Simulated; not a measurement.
# BrLuO4Bi2, PBE: a self-consistent calculation at fixed positions

Program: an electronic-structure code (development build), plane waves with its own PAW datasets. The cell is a known structure type with other elements put in, then strained and with its atoms displaced. It was generated, and needn't be a real material.

## Input

Lengths are in Å, energies in eV and positions fractional. Keys for the starting density, mixing and convergence are left out.

```yaml
crystal:
  lattice:
    - [3.842252, -0.000563, 0.000652]
    - [-0.000563, 3.852805, 0.013695]
    - [0.001509, 0.031723, 8.938984]
  atoms:
    - { symbol: Br, position: [0.983898, 0.97593, 0.510906] }
    - { symbol: Lu, position: [0.984087, 0.984133, 0.012896] }
    - { symbol: O, position: [0.490263, 0.005711, 0.858893] }
    - { symbol: O, position: [0.994929, 0.491671, 0.868048] }
    - { symbol: O, position: [0.467917, 0.976689, 0.138112] }
    - { symbol: O, position: [0.020737, 0.525898, 0.152379] }
    - { symbol: Bi, position: [0.512031, 0.491748, 0.72255] }
    - { symbol: Bi, position: [0.489427, 0.551556, 0.273261] }
kpoints:
  mp_grid: { grid: [5, 5, 2], shift: [0.5, 0.5, 0.0] }
magnetization:
  spin_polarized: false
scf:
  occupations: { method: fermi_dirac }
  lower_state_search: "off"
hamiltonian:
  pseudopotentials: { kind: paw }
  xc: pbe
basis:
  ecutwfc: 420
```

## Result

- Free energy: -44583.0765 eV per cell, -5572.8846 eV per atom (its zero depends on the PAW datasets)
- Energy extrapolated to zero smearing: -44583.0764 eV per cell
- Valence electrons: 86
- k-points at the start of the run: 26
- Spin: not polarised

Electrons near each atom are the smooth valence density's integral over a sphere (radii in Å: Br 1.40, Lu 1.40, O 0.95, Bi 1.40). The spheres may overlap, only waves up to 11 Å⁻¹ are summed, and the values aren't ionic charges.

| Atom | Electrons |
|---|---|
| Br 1 | 6.10 |
| Lu 2 | 23.12 |
| O 3 | 5.67 |
| O 4 | 5.67 |
| O 5 | 5.78 |
| O 6 | 5.76 |
| Bi 7 | 12.68 |
| Bi 8 | 12.89 |

Long-wave Fourier components of the smooth valence density, as its integral over the cell times exp(-iG·r), in electrons:

| h k l | d, Å | Re | Im |
|---|---|---|---|
| 0 0 1 | 8.939 | 27.7 | -1.88 |
| 0 0 2 | 4.469 | 0.40 | -4.16 |
| 0 1 0 | 3.853 | 4.54 | 6.26 |
| 1 0 0 | 3.842 | 4.17 | 0.62 |
| 0 1 1 | 3.547 | 23.0 | 0.40 |
| 1 0 1 | 3.530 | 15.5 | -1.36 |
| 1 0 -1 | 3.530 | 20.1 | 2.07 |
| 0 1 -1 | 3.529 | 13.1 | 2.81 |
| 0 0 3 | 2.980 | 5.29 | -1.94 |
| 0 1 2 | 2.929 | 35.0 | -3.05 |
| 1 0 2 | 2.914 | 32.8 | -0.21 |
| 1 0 -2 | 2.913 | 34.1 | 4.76 |
| 0 1 -2 | 2.908 | 32.3 | 2.75 |
| 1 -1 0 | 2.721 | 15.2 | 0.94 |

This state isn't known to be the ground state.
